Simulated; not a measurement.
# Sb2Mn2Rb2, r2SCAN with spin-orbit coupling: a self-consistent calculation at fixed positions

Program: an electronic-structure code (development build), plane waves with its own PAW datasets. The cell is a known structure type with other elements put in, at an estimated volume. It was generated, and needn't be a real material.

## Input

Lengths are in Å, energies in eV and positions fractional. Keys for the starting density, mixing and convergence are left out.

```yaml
crystal:
  lattice:
    - [4.603241, 0.0, 0.0]
    - [0.0, 4.603241, 0.0]
    - [0.0, 0.0, 8.436486]
  atoms:
    - { symbol: Sb, position: [0.0, 0.5, 0.1884] }
    - { symbol: Sb, position: [0.5, 0.0, 0.8116] }
    - { symbol: Mn, position: [0.0, 0.0, 0.0] }
    - { symbol: Mn, position: [0.5, 0.5, 0.0] }
    - { symbol: Rb, position: [0.0, 0.5, 0.6434] }
    - { symbol: Rb, position: [0.5, 0.0, 0.3566] }
kpoints:
  mp_grid: { grid: [4, 4, 2], shift: [0.5, 0.5, 0.5] }
magnetization:
  noncollinear: true
  spin_orbit: true
scf:
  occupations: { method: fermi_dirac }
hamiltonian:
  pseudopotentials: { kind: paw_fr }
  xc: r2scan
basis:
  ecutwfc: 500
```

## Result

- Free energy: -27327.5563 eV per cell, -4554.5927 eV per atom (its zero depends on the PAW datasets)
- Energy extrapolated to zero smearing: -27327.4010 eV per cell
- Valence electrons: 78
- k-points at the start of the run: 3
- Spin: spinor wavefunctions, with every site's spin moment under 0.01 μB

Electrons near each atom are the smooth valence density's integral over a sphere (radii in Å: Sb 1.40, Mn 1.40, Rb 1.40). The spheres may overlap, only waves up to 11 Å⁻¹ are summed, and the values aren't ionic charges.

| Atom | Electrons |
|---|---|
| Sb 1 | 13.18 |
| Sb 2 | 13.18 |
| Mn 3 | 14.09 |
| Mn 4 | 14.09 |
| Rb 5 | 7.49 |
| Rb 6 | 7.49 |

Long-wave Fourier components of the smooth valence density, as its integral over the cell times exp(-iG·r), in electrons:

| h k l | d, Å | Re | Im |
|---|---|---|---|
| 0 0 1 | 8.437 | 29.2 | 0.00 |
| 0 0 2 | 4.218 | 5.52 | 0.00 |
| 0 1 1 | 4.041 | 0.00 | 11.6 |
| 0 1 -1 | 4.041 | 0.00 | -11.6 |
| 1 0 1 | 4.041 | 0.00 | -11.6 |
| 1 0 -1 | 4.041 | 0.00 | 11.6 |
| 1 1 0 | 3.255 | -6.51 | 0.00 |
| 1 -1 0 | 3.255 | -6.51 | 0.00 |
| 0 1 2 | 3.110 | 0.00 | 21.2 |
| 0 1 -2 | 3.110 | 0.00 | -21.2 |
| 1 0 2 | 3.110 | 0.00 | -21.2 |
| 1 0 -2 | 3.110 | 0.00 | 21.2 |
| 1 1 1 | 3.037 | 19.5 | 0.00 |
| 1 1 -1 | 3.037 | 19.5 | 0.00 |

A later search on this cell and these settings reached a lower state, so the state above isn't the ground state.
